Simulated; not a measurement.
# Ni2F4, a composed functional: a self-consistent calculation at fixed positions

Program: an electronic-structure code (development build), plane waves with its own PAW datasets. The cell matches entry 2100985 of the Crystallography Open Database, at 1.009 times its volume per atom.

## Input

Lengths are in Å, energies in eV and positions fractional. Keys for the starting density, mixing and convergence are left out.

```yaml
crystal:
  lattice:
    - [4.662961, 0.0, 0.0]
    - [0.0, 4.662961, 0.0]
    - [0.0, 0.0, 3.092395]
  atoms:
    - { symbol: Ni, position: [0.0, 0.0, 0.0] }
    - { symbol: Ni, position: [0.5, 0.5, 0.5] }
    - { symbol: F, position: [0.30356, 0.30356, 0.0] }
    - { symbol: F, position: [0.19644, 0.80356, 0.5] }
    - { symbol: F, position: [0.69644, 0.69644, 0.0] }
    - { symbol: F, position: [0.80356, 0.19644, 0.5] }
kpoints:
  mp_grid: { grid: [4, 4, 6], shift: [0.0, 0.0, 0.5] }
magnetization:
  spin_polarized: false
scf:
  occupations: { method: fermi_dirac, width: 0.0241 }
  lower_state_search: "off"
hamiltonian:
  pseudopotentials: { kind: paw }
  xc: { exchange: { rpbe: 0.77, b88: 0.23 }, correlation: vwn5 }
basis:
  ecutwfc: 420
```

## Result

- Free energy: -15029.6296 eV per cell, -2504.9383 eV per atom (its zero depends on the PAW datasets)
- Energy extrapolated to zero smearing: -15029.6230 eV per cell
- Valence electrons: 64
- k-points at the start of the run: 18
- Spin: not polarised

Electrons near each atom are the smooth valence density's integral over a sphere (radii in Å: Ni 1.38, F 0.96). The spheres may overlap, only waves up to 11 Å⁻¹ are summed, and the values aren't ionic charges.

| Atom | Electrons |
|---|---|
| Ni 1 | 17.62 |
| Ni 2 | 17.62 |
| F 3 | 6.73 |
| F 4 | 6.73 |
| F 5 | 6.73 |
| F 6 | 6.73 |

Long-wave Fourier components of the smooth valence density, as its integral over the cell times exp(-iG·r), in electrons:

| h k l | d, Å | Re | Im |
|---|---|---|---|
| 1 1 0 | 3.297 | 30.4 | 0.00 |
| 1 -1 0 | 3.297 | 30.4 | 0.00 |
| 0 1 1 | 2.577 | 18.4 | 0.00 |
| 0 1 -1 | 2.577 | 18.4 | 0.00 |
| 1 0 1 | 2.577 | 18.4 | 0.00 |
| 1 0 -1 | 2.577 | 18.4 | 0.00 |
| 0 2 0 | 2.332 | 9.16 | 0.00 |
| 2 0 0 | 2.332 | 9.16 | 0.00 |
| 1 1 1 | 2.256 | -16.0 | 0.00 |
| 1 1 -1 | 2.256 | -16.0 | 0.00 |
| 1 -1 1 | 2.256 | 16.0 | 0.00 |
| 1 -1 -1 | 2.256 | 16.0 | 0.00 |
| 1 2 0 | 2.085 | 9.86 | 0.00 |
| 1 -2 0 | 2.085 | -9.86 | 0.00 |

This state isn't known to be the ground state.
